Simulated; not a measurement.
# C3H3, r2SCAN: a self-consistent calculation at fixed positions

Program: an electronic-structure code (development build), plane waves with its own PAW datasets. The system is an isolated atom, molecule or cluster in a periodic box.

## Input

Lengths are in Å, energies in eV and positions fractional. Keys for the starting density, mixing and convergence are left out.

```yaml
crystal:
  lattice:
    - [11.078527, 0.0, 0.0]
    - [0.0, 11.572568, 0.0]
    - [0.0, 0.0, 12.154037]
  atoms:
    - { symbol: C, position: [0.460233175, 0.420917297, 0.426468736], spin: 1.0 }
    - { symbol: C, position: [0.512373634, 0.504697941, 0.508738066] }
    - { symbol: C, position: [0.556388136, 0.57509918, 0.575055738] }
    - { symbol: H, position: [0.408658679, 0.469325237, 0.364706] }
    - { symbol: H, position: [0.404543263, 0.362314481, 0.469164072] }
    - { symbol: H, position: [0.595456737, 0.637685519, 0.635294] }
kpoints:
  mp_grid: { grid: [1, 1, 1], shift: [0.0, 0.0, 0.0] }
magnetization:
  spin_polarized: true
scf:
  occupations: { method: fermi_dirac }
hamiltonian:
  pseudopotentials: { kind: paw }
  xc: r2scan
basis:
  ecutwfc: 500
```

## Result

- Free energy: -798.7906 eV per cell, -133.1318 eV per atom (its zero depends on the PAW datasets)
- Energy extrapolated to zero smearing: -798.7906 eV per cell
- Valence electrons: 15
- k-points at the start of the run: 1
- Spin: collinear
- Total spin moment of the cell: about 1.0 μB

Electrons near each atom are the smooth valence density's integral over a sphere (radii in Å: C 1.06, H 0.66). The spheres may overlap, only waves up to 11 Å⁻¹ are summed, and the values aren't ionic charges. The spin moments are the program's own, from other spheres that don't overlap.

| Atom | Electrons | Spin moment, μB |
|---|---|---|
| C 1 | 4.24 | 0.15 |
| C 2 | 4.41 | -0.06 |
| C 3 | 4.34 | 0.08 |
| H 4 | 0.86 | 0.00 |
| H 5 | 0.91 | 0.00 |
| H 6 | 0.79 | -0.01 |

Long-wave Fourier components of the smooth valence density, as its integral over the cell times exp(-iG·r), in electrons:

| h k l | d, Å | Re | Im |
|---|---|---|---|
| 0 0 1 | 12.154 | -13.0 | 0.04 |
| 0 1 0 | 11.573 | -12.9 | -0.18 |
| 1 0 0 | 11.079 | -13.6 | 0.20 |
| 0 1 1 | 8.381 | 8.95 | 0.35 |
| 0 1 -1 | 8.381 | 13.6 | 0.22 |
| 1 0 1 | 8.188 | 10.0 | -0.17 |
| 1 0 -1 | 8.188 | 13.6 | -0.15 |
| 1 1 0 | 8.003 | 9.89 | 0.01 |
| 1 -1 0 | 8.003 | 13.5 | -0.38 |
| 1 1 1 | 6.684 | -5.23 | -0.30 |
| 1 1 -1 | 6.684 | -12.2 | 0.14 |
| 1 -1 1 | 6.684 | -12.3 | 0.54 |
| 1 -1 -1 | 6.684 | -11.2 | 0.37 |
| 0 0 2 | 6.077 | 8.30 | -0.07 |

This state isn't known to be the ground state.
